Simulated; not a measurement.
# Ti2Ge2Tb2, PBE: a self-consistent calculation at fixed positions

Program: an electronic-structure code (development build), plane waves with its own PAW datasets. The cell is a known structure type with other elements put in, at an estimated volume. It was generated, and needn't be a real material.

## Input

Lengths are in Å, energies in eV and positions fractional. Keys for the starting density, mixing and convergence are left out.

```yaml
crystal:
  lattice:
    - [0.0, 4.03462, 0.0]
    - [4.03462, 0.0, 0.0]
    - [2.01731, 2.01731, -7.666668]
  atoms:
    - { symbol: Ti, position: [0.5, 0.0, 0.0] }
    - { symbol: Ti, position: [0.0, 0.5, 0.0] }
    - { symbol: Ge, position: [0.134, 0.134, 0.732] }
    - { symbol: Ge, position: [0.866, 0.866, 0.268] }
    - { symbol: Tb, position: [0.323, 0.323, 0.354] }
    - { symbol: Tb, position: [0.677, 0.677, 0.646] }
kpoints:
  mp_grid: { grid: [5, 5, 3], shift: [0.0, 0.0, 0.0] }
magnetization:
  spin_polarized: false
scf:
  occupations: { method: gaussian, width: 0.2736 }
  lower_state_search: "off"
hamiltonian:
  pseudopotentials: { kind: paw }
  xc: pbe
basis:
  ecutwfc: 420
```

## Result

- Free energy: -33470.2795 eV per cell, -5578.3799 eV per atom (its zero depends on the PAW datasets)
- Energy extrapolated to zero smearing: -33469.3009 eV per cell
- Valence electrons: 90
- k-points at the start of the run: 24
- Spin: not polarised

Electrons near each atom are the smooth valence density's integral over a sphere (radii in Å: Ti 1.40, Ge 1.40, Tb 1.40). The spheres may overlap, only waves up to 11 Å⁻¹ are summed, and the values aren't ionic charges.

| Atom | Electrons |
|---|---|
| Ti 1 | 10.81 |
| Ti 2 | 10.81 |
| Ge 3 | 13.12 |
| Ge 4 | 13.12 |
| Tb 5 | 16.91 |
| Tb 6 | 16.91 |

Long-wave Fourier components of the smooth valence density, as its integral over the cell times exp(-iG·r), in electrons:

| h k l | d, Å | Re | Im |
|---|---|---|---|
| 0 0 1 | 7.667 | -2.07 | 0.00 |
| 0 1 0 | 3.902 | 2.48 | 0.00 |
| 0 1 1 | 3.902 | 2.48 | 0.00 |
| 1 0 0 | 3.902 | 2.48 | 0.00 |
| 1 0 1 | 3.902 | 2.48 | 0.00 |
| 0 0 2 | 3.833 | -11.4 | 0.00 |
| 0 1 2 | 3.167 | 7.33 | 0.00 |
| 0 1 -1 | 3.167 | 7.33 | 0.00 |
| 1 0 2 | 3.167 | 7.33 | 0.00 |
| 1 0 -1 | 3.167 | 7.33 | 0.00 |
| 1 1 1 | 2.853 | 27.3 | 0.00 |
| 1 -1 0 | 2.853 | 27.3 | 0.00 |
| 1 1 0 | 2.674 | -28.0 | 0.00 |
| 1 1 2 | 2.674 | -28.0 | 0.00 |

This state isn't known to be the ground state.
